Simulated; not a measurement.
# SeH3, HSE06: a self-consistent calculation at fixed positions

Program: an electronic-structure code (development build), plane waves with its own PAW datasets. The system is an isolated atom, molecule or cluster in a periodic box.

## Input

Lengths are in Å, energies in eV and positions fractional. Keys for the starting density, mixing and convergence are left out.

```yaml
crystal:
  lattice:
    - [13.780025, 0.0, 0.0]
    - [0.0, 13.000891, 0.0]
    - [0.0, 0.0, 12.965866]
  atoms:
    - { symbol: Se, position: [0.500554693, 0.514719254, 0.458773999] }
    - { symbol: H, position: [0.411161515, 0.447660523, 0.436979371] }
    - { symbol: H, position: [0.588838485, 0.435802135, 0.469900314] }
    - { symbol: H, position: [0.478063856, 0.564197865, 0.563020629] }
kpoints:
  mp_grid: { grid: [1, 1, 1], shift: [0, 0, 0] }
magnetization:
  spin_polarized: false
scf:
  occupations: { method: gaussian, width: 0.0154 }
hamiltonian:
  pseudopotentials: { kind: paw }
  xc: hse06
total_charge: 1
basis:
  ecutwfc: 420
```

## Result

- Free energy: -5510.9542 eV per cell, -1377.7385 eV per atom (its zero depends on the PAW datasets)
- Valence electrons: 18
- k-points at the start of the run: 1
- Spin: not polarised

Electrons near each atom are the smooth valence density's integral over a sphere (radii in Å: Se 1.40, H 0.66). The spheres may overlap, only waves up to 11 Å⁻¹ are summed, and the values aren't ionic charges.

| Atom | Electrons |
|---|---|
| Se 1 | 15.17 |
| H 2 | 0.61 |
| H 3 | 0.56 |
| H 4 | 0.61 |

Long-wave Fourier components of the smooth valence density, as its integral over the cell times exp(-iG·r), in electrons:

| h k l | d, Å | Re | Im |
|---|---|---|---|
| 1 0 0 | 13.780 | -17.4 | -0.06 |
| 0 1 0 | 13.001 | -17.4 | 1.15 |
| 0 0 1 | 12.966 | -17.0 | -4.05 |
| 1 1 0 | 9.457 | 16.9 | -1.14 |
| 1 -1 0 | 9.457 | 16.8 | 1.27 |
| 1 0 1 | 9.443 | 16.4 | 3.95 |
| 1 0 -1 | 9.443 | 16.4 | -3.88 |
| 0 1 1 | 9.181 | 16.5 | 2.86 |
| 0 1 -1 | 9.181 | 16.3 | -5.01 |
| 1 1 1 | 7.640 | -16.1 | -2.69 |
| 1 1 -1 | 7.640 | -15.8 | 4.85 |
| 1 -1 1 | 7.640 | -15.7 | -5.01 |
| 1 -1 -1 | 7.640 | -16.0 | 2.69 |
| 2 0 0 | 6.890 | 15.9 | 0.11 |

This state isn't known to be the ground state.
